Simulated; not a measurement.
# Fe4Br8In4F, PBE: a self-consistent calculation at fixed positions

Program: an electronic-structure code (development build), plane waves with its own PAW datasets. The cell is a crystal's, with a point defect. It was generated, and needn't be a real material.

## Input

Lengths are in Å, energies in eV and positions fractional. Keys for the starting density, mixing and convergence are left out.

```yaml
crystal:
  lattice:
    - [-5.632419, 0.019909, 0.180168]
    - [-0.284917, 0.089577, 9.198829]
    - [-0.103125, 9.425259, 2.390455]
  atoms:
    - { symbol: Fe, position: [0.761638, 0.094703, 0.629371] }
    - { symbol: Fe, position: [0.752257, 0.603894, 0.637166] }
    - { symbol: Fe, position: [0.223415, 0.398035, 0.366936] }
    - { symbol: Fe, position: [0.226743, 0.946648, 0.343907] }
    - { symbol: Br, position: [0.745724, 0.404947, 0.37447] }
    - { symbol: Br, position: [0.71878, 0.861826, 0.376491] }
    - { symbol: Br, position: [0.209597, 0.071783, 0.618984] }
    - { symbol: Br, position: [0.219947, 0.563141, 0.621967] }
    - { symbol: Br, position: [0.748066, 0.260169, 0.910722] }
    - { symbol: Br, position: [0.66612, 0.781284, 0.859656] }
    - { symbol: Br, position: [0.218738, 0.219884, 0.124055] }
    - { symbol: Br, position: [0.268441, 0.702198, 0.184821] }
    - { symbol: In, position: [0.976869, 0.043496, 0.992351] }
    - { symbol: In, position: [0.993916, 0.518947, 0.997407] }
    - { symbol: In, position: [0.483738, 0.991784, 0.997626] }
    - { symbol: In, position: [0.439656, 0.489699, 0.03433] }
    - { symbol: F, position: [0.185903, 0.773584, 0.827161] }
kpoints:
  mp_grid: { grid: [3, 2, 2], shift: [0.5, 0.5, 0.5] }
magnetization:
  spin_polarized: false
scf:
  occupations: { method: cold, width: 0.0353 }
  lower_state_search: "off"
hamiltonian:
  pseudopotentials: { kind: paw }
  xc: pbe
total_charge: -1
basis:
  ecutwfc: 420
```

## Result

- Free energy: -63367.1685 eV per cell, -3727.4805 eV per atom (its zero depends on the PAW datasets)
- Energy extrapolated to zero smearing: -63367.1673 eV per cell
- Valence electrons: 180
- k-points at the start of the run: 6
- Spin: not polarised

Electrons near each atom are the smooth valence density's integral over a sphere (radii in Å: Fe 1.40, Br 1.40, In 1.40, F 0.96). The spheres may overlap, only waves up to 11 Å⁻¹ are summed, and the values aren't ionic charges.

| Atom | Electrons |
|---|---|
| Fe 1 | 14.91 |
| Fe 2 | 14.86 |
| Fe 3 | 14.90 |
| Fe 4 | 14.87 |
| Br 5 | 5.99 |
| Br 6 | 5.97 |
| Br 7 | 5.99 |
| Br 8 | 5.98 |
| Br 9 | 6.30 |
| Br 10 | 6.04 |
| Br 11 | 6.16 |
| Br 12 | 6.04 |
| In 13 | 11.66 |
| In 14 | 11.43 |
| In 15 | 11.44 |
| In 16 | 11.49 |
| F 17 | 6.62 |

Long-wave Fourier components of the smooth valence density, as its integral over the cell times exp(-iG·r), in electrons:

| h k l | d, Å | Re | Im |
|---|---|---|---|
| 0 0 1 | 9.401 | 10.2 | 0.91 |
| 0 1 0 | 8.883 | 2.22 | 2.37 |
| 0 1 1 | 7.477 | -7.57 | 3.80 |
| 0 1 -1 | 5.765 | 9.56 | -2.12 |
| 1 0 0 | 5.624 | 7.95 | -9.50 |
| 1 1 0 | 4.885 | 1.07 | -3.12 |
| 1 0 1 | 4.839 | -40.9 | -3.27 |
| 1 0 -1 | 4.814 | 34.0 | -8.35 |
| 0 0 2 | 4.701 | 24.5 | 2.61 |
| 0 1 2 | 4.676 | -5.61 | -6.86 |
| 1 -1 0 | 4.629 | -1.71 | 6.20 |
| 1 1 1 | 4.617 | 2.01 | 6.50 |
| 0 2 1 | 4.481 | 43.8 | -10.2 |
| 0 2 0 | 4.441 | 44.0 | -7.32 |

This state isn't known to be the ground state.
